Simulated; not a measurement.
# Si4Cu4Er4, PBE: a self-consistent calculation at fixed positions

Program: an electronic-structure code (development build), plane waves with its own PAW datasets. The cell is strained, with displaced atoms. It was generated, and needn't be a real material.

## Input

Lengths are in Å, energies in eV and positions fractional. Keys for the starting density, mixing and convergence are left out.

```yaml
crystal:
  lattice:
    - [6.03912, 3.508474, 0.006489]
    - [-2.005816, 3.495961, 0.012794]
    - [-0.005573, 0.022899, 7.138088]
  atoms:
    - { symbol: Si, position: [0.164217, 0.496904, 0.747585] }
    - { symbol: Si, position: [0.663669, 0.002953, 0.749263] }
    - { symbol: Si, position: [0.34011, 0.0043, 0.244061] }
    - { symbol: Si, position: [0.836755, 0.499816, 0.257766] }
    - { symbol: Cu, position: [0.168543, 0.502398, 0.256043] }
    - { symbol: Cu, position: [0.667436, 0.00867, 0.246328] }
    - { symbol: Cu, position: [0.330571, 0.002568, 0.753403] }
    - { symbol: Cu, position: [0.837583, 0.496403, 0.747461] }
    - { symbol: Er, position: [0.010234, 0.002461, 0.001619] }
    - { symbol: Er, position: [0.501708, 0.510943, 0.995744] }
    - { symbol: Er, position: [0.993634, 0.98625, 0.502516] }
    - { symbol: Er, position: [0.496141, 0.499841, 0.500967] }
kpoints:
  mp_grid: { grid: [3, 5, 3], shift: [0.5, 0.0, 0.5] }
magnetization:
  spin_polarized: false
scf:
  occupations: { method: fermi_dirac }
  lower_state_search: "off"
hamiltonian:
  pseudopotentials: { kind: paw }
  xc: pbe
basis:
  ecutwfc: 420
```

## Result

- Free energy: -77394.1431 eV per cell, -6449.5119 eV per atom (its zero depends on the PAW datasets)
- Energy extrapolated to zero smearing: -77393.0526 eV per cell
- Valence electrons: 180
- k-points at the start of the run: 23
- Spin: not polarised

Electrons near each atom are the smooth valence density's integral over a sphere (radii in Å: Si 1.40, Cu 1.40, Er 1.40). The spheres may overlap, only waves up to 11 Å⁻¹ are summed, and the values aren't ionic charges.

| Atom | Electrons |
|---|---|
| Si 1 | 3.68 |
| Si 2 | 3.62 |
| Si 3 | 3.64 |
| Si 4 | 3.62 |
| Cu 5 | 18.97 |
| Cu 6 | 18.98 |
| Cu 7 | 19.00 |
| Cu 8 | 18.99 |
| Er 9 | 20.09 |
| Er 10 | 20.10 |
| Er 11 | 20.11 |
| Er 12 | 20.10 |

Long-wave Fourier components of the smooth valence density, as its integral over the cell times exp(-iG·r), in electrons:

| h k l | d, Å | Re | Im |
|---|---|---|---|
| 0 0 1 | 7.138 | -0.28 | 0.79 |
| 1 0 0 | 6.984 | 0.46 | -1.19 |
| 1 0 1 | 4.997 | -0.67 | -0.81 |
| 1 0 -1 | 4.987 | -1.33 | -1.41 |
| 0 1 0 | 4.030 | -0.05 | 0.96 |
| 0 0 2 | 3.569 | -4.69 | 0.43 |
| 0 1 1 | 3.519 | 1.76 | -0.97 |
| 0 1 -1 | 3.500 | 1.85 | -0.12 |
| 1 1 0 | 3.499 | 30.2 | 0.59 |
| 2 0 0 | 3.492 | 29.3 | 0.08 |
| 1 -1 0 | 3.483 | 28.3 | -0.50 |
| 1 0 2 | 3.180 | 1.84 | -1.19 |
| 1 0 -2 | 3.176 | -2.78 | 0.74 |
| 1 1 1 | 3.150 | 47.9 | -5.47 |

This state isn't known to be the ground state.
